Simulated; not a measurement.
# ZrP, a composed functional: a self-consistent calculation at fixed positions

Program: an electronic-structure code (development build), plane waves with its own PAW datasets. The cell matches entry 9008780 of the Crystallography Open Database, at 1.030 times its volume per atom.

## Input

Lengths are in Å, energies in eV and positions fractional. Keys for the starting density, mixing and convergence are left out.

```yaml
crystal:
  lattice:
    - [0.0, 2.6606563, 2.6606563]
    - [2.6606563, 0.0, 2.6606563]
    - [2.6606563, 2.6606563, 0.0]
  atoms:
    - { symbol: Zr, position: [0.0, 0.0, 0.0] }
    - { symbol: P, position: [0.5, 0.5, 0.5] }
kpoints:
  mp_grid: { grid: [6, 6, 6], shift: [0.0, 0.0, 0.0] }
magnetization:
  spin_polarized: false
scf:
  occupations: { method: fermi_dirac }
  lower_state_search: "off"
hamiltonian:
  pseudopotentials: { kind: paw }
  xc: { exchange: pbe, correlation: lda }
basis:
  ecutwfc: 420
```

## Result

- Free energy: -5002.1320 eV per cell, -2501.0660 eV per atom (its zero depends on the PAW datasets)
- Energy extrapolated to zero smearing: -5002.1108 eV per cell
- Valence electrons: 17
- k-points at the start of the run: 16
- Spin: not polarised

Electrons near each atom are the smooth valence density's integral over a sphere (radii in Å: Zr 1.40, P 1.39). The spheres may overlap, only waves up to 11 Å⁻¹ are summed, and the values aren't ionic charges.

| Atom | Electrons |
|---|---|
| Zr 1 | 10.08 |
| P 2 | 4.91 |

Long-wave Fourier components of the smooth valence density, as its integral over the cell times exp(-iG·r), in electrons:

| h k l | d, Å | Re | Im |
|---|---|---|---|
| 0 0 1 | 3.072 | 4.10 | 0.00 |
| 0 1 0 | 3.072 | 4.10 | 0.00 |
| 1 0 0 | 3.072 | 4.10 | 0.00 |
| 1 1 1 | 3.072 | 4.10 | 0.00 |
| 0 1 1 | 2.661 | 6.47 | 0.00 |
| 1 0 1 | 2.661 | 6.47 | 0.00 |
| 1 1 0 | 2.661 | 6.47 | 0.00 |
| 0 1 -1 | 1.881 | 2.94 | 0.00 |
| 1 0 -1 | 1.881 | 2.94 | 0.00 |
| 1 1 2 | 1.881 | 2.94 | 0.00 |
| 1 2 1 | 1.881 | 2.94 | 0.00 |
| 1 -1 0 | 1.881 | 2.94 | 0.00 |
| 2 1 1 | 1.881 | 2.94 | 0.00 |
| 0 1 2 | 1.604 | 1.99 | 0.00 |

This state isn't known to be the ground state.
